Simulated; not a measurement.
# V4Ga2, r2SCAN: a self-consistent calculation at fixed positions

Program: an electronic-structure code (development build), plane waves with its own PAW datasets. The cell is a known structure type with other elements put in, at an estimated volume. It was generated, and needn't be a real material.

## Input

Lengths are in Å, energies in eV and positions fractional. Keys for the starting density, mixing and convergence are left out.

```yaml
crystal:
  lattice:
    - [0.0, 3.787895, 3.787895]
    - [3.787895, 0.0, 3.787895]
    - [3.787895, 3.787895, 0.0]
  atoms:
    - { symbol: V, position: [0.625, 0.625, 0.625] }
    - { symbol: V, position: [0.125, 0.625, 0.625] }
    - { symbol: V, position: [0.625, 0.625, 0.125] }
    - { symbol: V, position: [0.625, 0.125, 0.625] }
    - { symbol: Ga, position: [0.0, 0.0, 0.0] }
    - { symbol: Ga, position: [0.25, 0.25, 0.25] }
kpoints:
  mp_grid: { grid: [4, 4, 4], shift: [0.0, 0.0, 0.0] }
magnetization:
  spin_polarized: false
scf:
  occupations: { method: fermi_dirac }
  lower_state_search: "off"
hamiltonian:
  pseudopotentials: { kind: paw }
  xc: r2scan
basis:
  ecutwfc: 500
```

## Result

- Free energy: -19246.1463 eV per cell, -3207.6911 eV per atom (its zero depends on the PAW datasets)
- Energy extrapolated to zero smearing: -19246.0091 eV per cell
- Valence electrons: 78
- k-points at the start of the run: 8
- Spin: not polarised

Electrons near each atom are the smooth valence density's integral over a sphere (radii in Å: V 1.40, Ga 1.40). The spheres may overlap, only waves up to 11 Å⁻¹ are summed, and the values aren't ionic charges.

| Atom | Electrons |
|---|---|
| V 1 | 12.13 |
| V 2 | 12.13 |
| V 3 | 12.13 |
| V 4 | 12.13 |
| Ga 5 | 11.75 |
| Ga 6 | 11.75 |

Long-wave Fourier components of the smooth valence density, as its integral over the cell times exp(-iG·r), in electrons:

| h k l | d, Å | Re | Im |
|---|---|---|---|
| 1 1 1 | 4.374 | -3.90 | -3.90 |
| 0 0 1 | 4.374 | -3.90 | 3.90 |
| 0 1 0 | 4.374 | -3.90 | 3.90 |
| 1 0 0 | 4.374 | -3.90 | 3.90 |
| 1 1 2 | 2.678 | 17.2 | 0.00 |
| 1 -1 0 | 2.678 | 17.2 | 0.00 |
| 0 1 -1 | 2.678 | 17.2 | 0.00 |
| 1 0 -1 | 2.678 | 17.2 | 0.00 |
| 1 2 1 | 2.678 | 17.2 | 0.00 |
| 2 1 1 | 2.678 | 17.2 | 0.00 |
| 0 1 2 | 2.284 | 16.8 | 16.8 |
| 0 2 1 | 2.284 | 16.8 | 16.8 |
| 1 0 2 | 2.284 | 16.8 | 16.8 |
| 1 2 2 | 2.284 | 16.8 | -16.8 |

This state isn't known to be the ground state.
